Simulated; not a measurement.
# HoSn3, PBE: a self-consistent calculation at fixed positions

Program: an electronic-structure code (development build), plane waves with its own PAW datasets. The cell is a slab in vacuum. It was generated, and needn't be a real material.

## Input

Lengths are in Å, energies in eV and positions fractional. Keys for the starting density, mixing and convergence are left out.

```yaml
crystal:
  lattice:
    - [4.781647, 0.0, 0.0]
    - [-0.096357, -4.650321, 0.0]
    - [0.0, 0.0, 16.905145]
  atoms:
    - { symbol: Ho, position: [0.962414, 0.971232, 0.213418] }
    - { symbol: Sn, position: [0.0666, 0.531908, 0.076075] }
    - { symbol: Sn, position: [0.493217, 0.472317, 0.189939] }
    - { symbol: Sn, position: [0.42557, 0.928548, 0.083327] }
kpoints:
  mp_grid: { grid: [4, 4, 1], shift: [0.5, 0.5, 0.0] }
magnetization:
  spin_polarized: false
scf:
  occupations: { method: fermi_dirac }
  lower_state_search: "off"
hamiltonian:
  pseudopotentials: { kind: paw }
  xc: pbe
basis:
  ecutwfc: 420
```

## Result

- Free energy: -29388.4374 eV per cell, -7347.1093 eV per atom (its zero depends on the PAW datasets)
- Energy extrapolated to zero smearing: -29388.0645 eV per cell
- Valence electrons: 63
- k-points at the start of the run: 8
- Spin: not polarised

Electrons near each atom are the smooth valence density's integral over a sphere (radii in Å: Ho 1.40, Sn 1.40). The spheres may overlap, only waves up to 11 Å⁻¹ are summed, and the values aren't ionic charges.

| Atom | Electrons |
|---|---|
| Ho 1 | 18.93 |
| Sn 2 | 12.37 |
| Sn 3 | 12.34 |
| Sn 4 | 12.40 |

Long-wave Fourier components of the smooth valence density, as its integral over the cell times exp(-iG·r), in electrons:

| h k l | d, Å | Re | Im |
|---|---|---|---|
| 0 0 1 | 16.905 | 33.9 | -45.9 |
| 0 0 2 | 8.453 | -13.0 | -39.3 |
| 0 0 3 | 5.635 | -20.6 | -4.35 |
| 1 0 0 | 4.781 | 5.75 | -5.86 |
| 0 1 0 | 4.650 | 5.01 | 8.00 |
| 1 0 1 | 4.600 | -0.76 | -12.9 |
| 1 0 -1 | 4.600 | 1.30 | -1.79 |
| 0 1 1 | 4.484 | 3.51 | -0.21 |
| 0 1 -1 | 4.484 | -5.45 | 12.0 |
| 0 0 4 | 4.226 | 1.93 | 4.86 |
| 1 0 2 | 4.161 | -11.7 | -7.63 |
| 1 0 -2 | 4.161 | 0.28 | -7.90 |
| 0 1 2 | 4.074 | -2.31 | 1.94 |
| 0 1 -2 | 4.074 | -13.5 | 2.17 |

This state isn't known to be the ground state.
